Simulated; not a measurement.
# ReBa, r2SCAN: a self-consistent calculation at fixed positions

Program: an electronic-structure code (development build), plane waves with its own PAW datasets. The cell is a known structure type with other elements put in, then strained and with its atoms displaced. It was generated, and needn't be a real material.

## Input

Lengths are in Å, energies in eV and positions fractional. Keys for the starting density, mixing and convergence are left out.

```yaml
crystal:
  lattice:
    - [3.7012, -0.099296, 0.051803]
    - [-0.099296, 3.593183, -0.014073]
    - [0.051803, -0.014073, 3.74292]
  atoms:
    - { symbol: Re, position: [0.992696, 0.027634, 0.967291] }
    - { symbol: Ba, position: [0.527047, 0.481945, 0.498204] }
kpoints:
  mp_grid: { grid: [5, 5, 5], shift: [0.5, 0.0, 0.5] }
magnetization:
  spin_polarized: false
scf:
  occupations: { method: gaussian, width: 0.1569 }
  lower_state_search: "off"
hamiltonian:
  pseudopotentials: { kind: paw }
  xc: r2scan
basis:
  ecutwfc: 500
```

## Result

- Free energy: -16840.8756 eV per cell, -8420.4378 eV per atom (its zero depends on the PAW datasets)
- Energy extrapolated to zero smearing: -16840.8381 eV per cell
- Valence electrons: 25
- k-points at the start of the run: 63
- Spin: not polarised

Electrons near each atom are the smooth valence density's integral over a sphere (radii in Å: Re 1.40, Ba 1.40). The spheres may overlap, only waves up to 11 Å⁻¹ are summed, and the values aren't ionic charges.

| Atom | Electrons |
|---|---|
| Re 1 | 13.42 |
| Ba 2 | 7.61 |

Long-wave Fourier components of the smooth valence density, as its integral over the cell times exp(-iG·r), in electrons:

| h k l | d, Å | Re | Im |
|---|---|---|---|
| 0 0 1 | 3.742 | 5.01 | 1.99 |
| 1 0 0 | 3.696 | 5.26 | 1.25 |
| 0 1 0 | 3.589 | 5.08 | -2.20 |
| 1 0 1 | 2.666 | 9.50 | 1.38 |
| 1 -1 0 | 2.648 | 9.42 | 0.85 |
| 0 1 -1 | 2.599 | 8.90 | -2.34 |
| 1 0 -1 | 2.594 | 9.20 | -1.54 |
| 0 1 1 | 2.582 | 9.26 | 0.52 |
| 1 1 0 | 2.508 | 8.80 | -0.97 |
| 1 -1 1 | 2.187 | 3.47 | 2.62 |
| 1 -1 -1 | 2.137 | 3.89 | 0.47 |
| 1 1 1 | 2.097 | 3.74 | 0.45 |
| 1 1 -1 | 2.070 | 3.45 | -1.53 |
| 0 0 2 | 1.871 | 4.16 | 1.58 |

This state isn't known to be the ground state.
